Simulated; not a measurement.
# Mn2DySb2, a composed functional: a self-consistent calculation at fixed positions

Program: an electronic-structure code (development build), plane waves with its own PAW datasets. The cell is a known structure type with other elements put in, then strained and with its atoms displaced. It was generated, and needn't be a real material.

## Input

Lengths are in Å, energies in eV and positions fractional. Keys for the starting density, mixing and convergence are left out.

```yaml
crystal:
  lattice:
    - [-0.003935, 4.388016, -0.001153]
    - [4.361248, -0.003935, 0.002159]
    - [2.175779, 2.193577, -5.872047]
  atoms:
    - { symbol: Mn, position: [0.712543, 0.233541, 0.501599] }
    - { symbol: Mn, position: [0.244486, 0.733798, 0.498984] }
    - { symbol: Dy, position: [0.993726, 0.002255, 0.011332] }
    - { symbol: Sb, position: [0.374429, 0.369729, 0.247755] }
    - { symbol: Sb, position: [0.602336, 0.631917, 0.744061] }
kpoints:
  mp_grid: { grid: [5, 5, 3], shift: [0.0, 0.5, 0.5] }
magnetization:
  spin_polarized: false
scf:
  occupations: { method: fermi_dirac, width: 0.0191 }
  lower_state_search: standard
hamiltonian:
  pseudopotentials: { kind: paw }
  xc: { exchange: r2scan, correlation: pbe }
basis:
  ecutwfc: 500
```

## Result

- Free energy: -31414.8800 eV per cell, -6282.9760 eV per atom (its zero depends on the PAW datasets)
- Energy extrapolated to zero smearing: -31414.8599 eV per cell
- Valence electrons: 80
- k-points at the start of the run: 38
- Spin: not polarised

Electrons near each atom are the smooth valence density's integral over a sphere (radii in Å: Mn 1.40, Dy 1.40, Sb 1.40). The spheres may overlap, only waves up to 11 Å⁻¹ are summed, and the values aren't ionic charges.

| Atom | Electrons |
|---|---|
| Mn 1 | 14.44 |
| Mn 2 | 14.42 |
| Dy 3 | 17.69 |
| Sb 4 | 13.30 |
| Sb 5 | 13.30 |

Long-wave Fourier components of the smooth valence density, as its integral over the cell times exp(-iG·r), in electrons:

| h k l | d, Å | Re | Im |
|---|---|---|---|
| 0 0 1 | 5.872 | -10.3 | -1.19 |
| 1 0 1 | 4.111 | 3.16 | -1.60 |
| 1 0 0 | 4.110 | -3.92 | -0.96 |
| 0 1 0 | 4.090 | 0.18 | -0.14 |
| 0 1 1 | 4.087 | -0.73 | -1.62 |
| 1 -1 0 | 3.096 | 9.81 | 1.44 |
| 1 1 1 | 3.091 | 10.4 | -3.87 |
| 0 0 2 | 2.936 | 15.2 | -2.75 |
| 1 0 2 | 2.922 | 23.8 | 0.15 |
| 1 0 -1 | 2.921 | 26.0 | 2.20 |
| 0 1 -1 | 2.915 | 25.0 | 0.27 |
| 0 1 2 | 2.912 | 23.9 | -1.40 |
| 1 -1 1 | 2.740 | 29.3 | 0.18 |
| 1 -1 -1 | 2.738 | 32.7 | 2.20 |

This state isn't known to be the ground state.
